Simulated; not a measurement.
# TbB6, PBE: a self-consistent calculation at fixed positions

Program: an electronic-structure code (development build), plane waves with its own PAW datasets. The cell is a known structure type with other elements put in, at an estimated volume. It was generated, and needn't be a real material.

## Input

Lengths are in Å, energies in eV and positions fractional. Keys for the starting density, mixing and convergence are left out.

```yaml
crystal:
  lattice:
    - [4.11809262, 0.0, 0.0]
    - [0.0, 4.11809262, 0.0]
    - [0.0, 0.0, 4.11809262]
  atoms:
    - { symbol: Tb, position: [0.0, 0.0, 0.0], spin: 6.0 }
    - { symbol: B, position: [0.5, 0.5, 0.2021] }
    - { symbol: B, position: [0.5, 0.5, 0.7979] }
    - { symbol: B, position: [0.2021, 0.5, 0.5] }
    - { symbol: B, position: [0.7979, 0.5, 0.5] }
    - { symbol: B, position: [0.5, 0.2021, 0.5] }
    - { symbol: B, position: [0.5, 0.7979, 0.5] }
kpoints:
  mp_grid: { grid: [5, 5, 5], shift: [0.0, 0.0, 0.0] }
magnetization:
  spin_polarized: true
scf:
  occupations: { method: fermi_dirac, width: 0.0528 }
hamiltonian:
  pseudopotentials: { kind: paw }
  xc: pbe
basis:
  ecutwfc: 420
```

## Result

- Free energy: -10882.4129 eV per cell, -1554.6304 eV per atom (its zero depends on the PAW datasets)
- Energy extrapolated to zero smearing: -10882.3913 eV per cell
- Valence electrons: 37
- k-points at the start of the run: 63 (the crystal's symmetry wasn't imposed)
- Spin: collinear
- Total spin moment of the cell: about 5.6 μB

Electrons near each atom are the smooth valence density's integral over a sphere (radii in Å: Tb 1.40, B 1.15). The spheres may overlap, only waves up to 11 Å⁻¹ are summed, and the values aren't ionic charges. The spin moments are the program's own, from other spheres that don't overlap.

| Atom | Electrons | Spin moment, μB |
|---|---|---|
| Tb 1 | 16.68 | 5.59 |
| B 2 | 3.65 | 0.00 |
| B 3 | 3.65 | 0.00 |
| B 4 | 3.65 | 0.00 |
| B 5 | 3.65 | 0.00 |
| B 6 | 3.65 | 0.00 |
| B 7 | 3.65 | 0.00 |

Long-wave Fourier components of the smooth valence density, as its integral over the cell times exp(-iG·r), in electrons:

| h k l | d, Å | Re | Im |
|---|---|---|---|
| 0 0 1 | 4.118 | 7.13 | 0.00 |
| 0 1 0 | 4.118 | 7.13 | 0.00 |
| 1 0 0 | 4.118 | 7.13 | 0.00 |
| 0 1 1 | 2.912 | 12.4 | 0.00 |
| 0 1 -1 | 2.912 | 12.4 | 0.00 |
| 1 0 1 | 2.912 | 12.4 | 0.00 |
| 1 0 -1 | 2.912 | 12.4 | 0.00 |
| 1 1 0 | 2.912 | 12.4 | 0.00 |
| 1 -1 0 | 2.912 | 12.4 | 0.00 |
| 1 1 1 | 2.378 | 11.1 | 0.00 |
| 1 1 -1 | 2.378 | 11.1 | 0.00 |
| 1 -1 1 | 2.378 | 11.1 | 0.00 |
| 1 -1 -1 | 2.378 | 11.1 | 0.00 |
| 0 0 2 | 2.059 | 9.45 | 0.00 |

This state isn't known to be the ground state. An open f shell has many self-consistent states, and a run often ends in a higher one.
